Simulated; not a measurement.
# SbNiTm, r2SCAN: a self-consistent calculation at fixed positions

Program: an electronic-structure code (development build), plane waves with its own PAW datasets. The cell is a known structure type with other elements put in, at an estimated volume. It was generated, and needn't be a real material.

## Input

Lengths are in Å, energies in eV and positions fractional. Keys for the starting density, mixing and convergence are left out.

```yaml
crystal:
  lattice:
    - [0.0, 3.10527398, 3.10527398]
    - [3.10527398, 0.0, 3.10527398]
    - [3.10527398, 3.10527398, 0.0]
  atoms:
    - { symbol: Sb, position: [0.0, 0.0, 0.0] }
    - { symbol: Ni, position: [0.25, 0.25, 0.25] }
    - { symbol: Tm, position: [0.5, 0.5, 0.5] }
kpoints:
  mp_grid: { grid: [5, 5, 5], shift: [0.0, 0.0, 0.0] }
magnetization:
  spin_polarized: false
scf:
  occupations: { method: cold, width: 0.0554 }
hamiltonian:
  pseudopotentials: { kind: paw }
  xc: r2scan
basis:
  ecutwfc: 500
```

## Result

- Free energy: -25268.4501 eV per cell, -8422.8167 eV per atom (its zero depends on the PAW datasets)
- Energy extrapolated to zero smearing: -25268.4511 eV per cell
- Valence electrons: 56
- k-points at the start of the run: 63 (the crystal's symmetry wasn't imposed)
- Spin: not polarised

Electrons near each atom are the smooth valence density's integral over a sphere (radii in Å: Sb 1.40, Ni 1.38, Tm 1.40). The spheres may overlap, only waves up to 11 Å⁻¹ are summed, and the values aren't ionic charges.

| Atom | Electrons |
|---|---|
| Sb 1 | 13.31 |
| Ni 2 | 17.84 |
| Tm 3 | 21.01 |

Long-wave Fourier components of the smooth valence density, as its integral over the cell times exp(-iG·r), in electrons:

| h k l | d, Å | Re | Im |
|---|---|---|---|
| 0 0 1 | 3.586 | -7.11 | -14.8 |
| 0 1 0 | 3.586 | -7.11 | -14.8 |
| 1 0 0 | 3.586 | -7.11 | -14.8 |
| 1 1 1 | 3.586 | -7.11 | 14.8 |
| 0 1 1 | 3.105 | 11.3 | 0.00 |
| 1 0 1 | 3.105 | 11.3 | 0.00 |
| 1 1 0 | 3.105 | 11.3 | 0.00 |
| 1 2 1 | 2.196 | 30.4 | 0.00 |
| 2 1 1 | 2.196 | 30.4 | 0.00 |
| 0 1 -1 | 2.196 | 30.4 | 0.00 |
| 1 0 -1 | 2.196 | 30.4 | 0.00 |
| 1 1 2 | 2.196 | 30.4 | 0.00 |
| 1 -1 0 | 2.196 | 30.4 | 0.00 |
| 0 1 2 | 1.873 | -5.50 | 9.84 |

This state isn't known to be the ground state.
